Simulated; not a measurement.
# Sc2Zn2S2O2, PBE0: a self-consistent calculation at fixed positions

Program: an electronic-structure code (development build), plane waves with its own PAW datasets. The cell is a known structure type with other elements put in, at an estimated volume. It was generated, and needn't be a real material.

## Input

Lengths are in Å, energies in eV and positions fractional. Keys for the starting density, mixing and convergence are left out.

```yaml
crystal:
  lattice:
    - [3.686649, 0.0, 0.0]
    - [1.843324, -5.980534, 0.0]
    - [0.0, 0.0, -5.692489]
  atoms:
    - { symbol: Sc, position: [0.39205, 0.2159, 0.75] }
    - { symbol: Sc, position: [0.60795, 0.7841, 0.25] }
    - { symbol: Zn, position: [0.09778, 0.80444, 0.75] }
    - { symbol: Zn, position: [0.90222, 0.19556, 0.25] }
    - { symbol: S, position: [0.69394, 0.61212, 0.75] }
    - { symbol: S, position: [0.30606, 0.38788, 0.25] }
    - { symbol: O, position: [0.0, 0.0, 0.0] }
    - { symbol: O, position: [0.0, 0.0, 0.5] }
kpoints:
  mp_grid: { grid: [4, 2, 2], shift: [0, 0, 0] }
magnetization:
  spin_polarized: false
scf:
  occupations: { method: fermi_dirac, width: 0.0845 }
hamiltonian:
  pseudopotentials: { kind: paw }
  xc: pbe0
basis:
  ecutwfc: 420
```

## Result

The hybrid ran on the mesh above. Its free energy and density were then corrected to a 5×3×3 mesh, by adding the change that a PBE run showed between the two meshes.

- Free energy: -13854.3226 eV per cell, -1731.7903 eV per atom (its zero depends on the PAW datasets)
- Valence electrons: 70
- k-points at the start of the run: 12
- Spin: not polarised

Electrons near each atom are the smooth valence density's integral over a sphere (radii in Å: Sc 1.40, Zn 1.40, S 1.32, O 0.95). The spheres may overlap, only waves up to 11 Å⁻¹ are summed, and the values aren't ionic charges.

| Atom | Electrons |
|---|---|
| Sc 1 | 9.20 |
| Sc 2 | 9.20 |
| Zn 3 | 12.49 |
| Zn 4 | 12.49 |
| S 5 | 5.56 |
| S 6 | 5.56 |
| O 7 | 5.74 |
| O 8 | 5.74 |

Long-wave Fourier components of the smooth valence density, as its integral over the cell times exp(-iG·r), in electrons:

| h k l | d, Å | Re | Im |
|---|---|---|---|
| 0 1 0 | 5.981 | 14.8 | 0.00 |
| 0 1 1 | 4.123 | -8.22 | 0.00 |
| 0 1 -1 | 4.123 | 8.22 | 0.00 |
| 1 0 0 | 3.523 | 11.6 | 0.00 |
| 1 1 0 | 3.523 | 11.6 | 0.00 |
| 1 0 1 | 2.996 | 12.5 | 0.00 |
| 1 0 -1 | 2.996 | -12.5 | 0.00 |
| 1 1 1 | 2.996 | -12.5 | 0.00 |
| 1 1 -1 | 2.996 | 12.5 | 0.00 |
| 0 2 0 | 2.990 | -14.6 | 0.00 |
| 0 0 2 | 2.846 | -24.6 | 0.00 |
| 1 2 0 | 2.707 | 12.9 | 0.00 |
| 1 -1 0 | 2.707 | 12.9 | 0.00 |
| 0 2 1 | 2.647 | -1.06 | 0.00 |

This state isn't known to be the ground state.
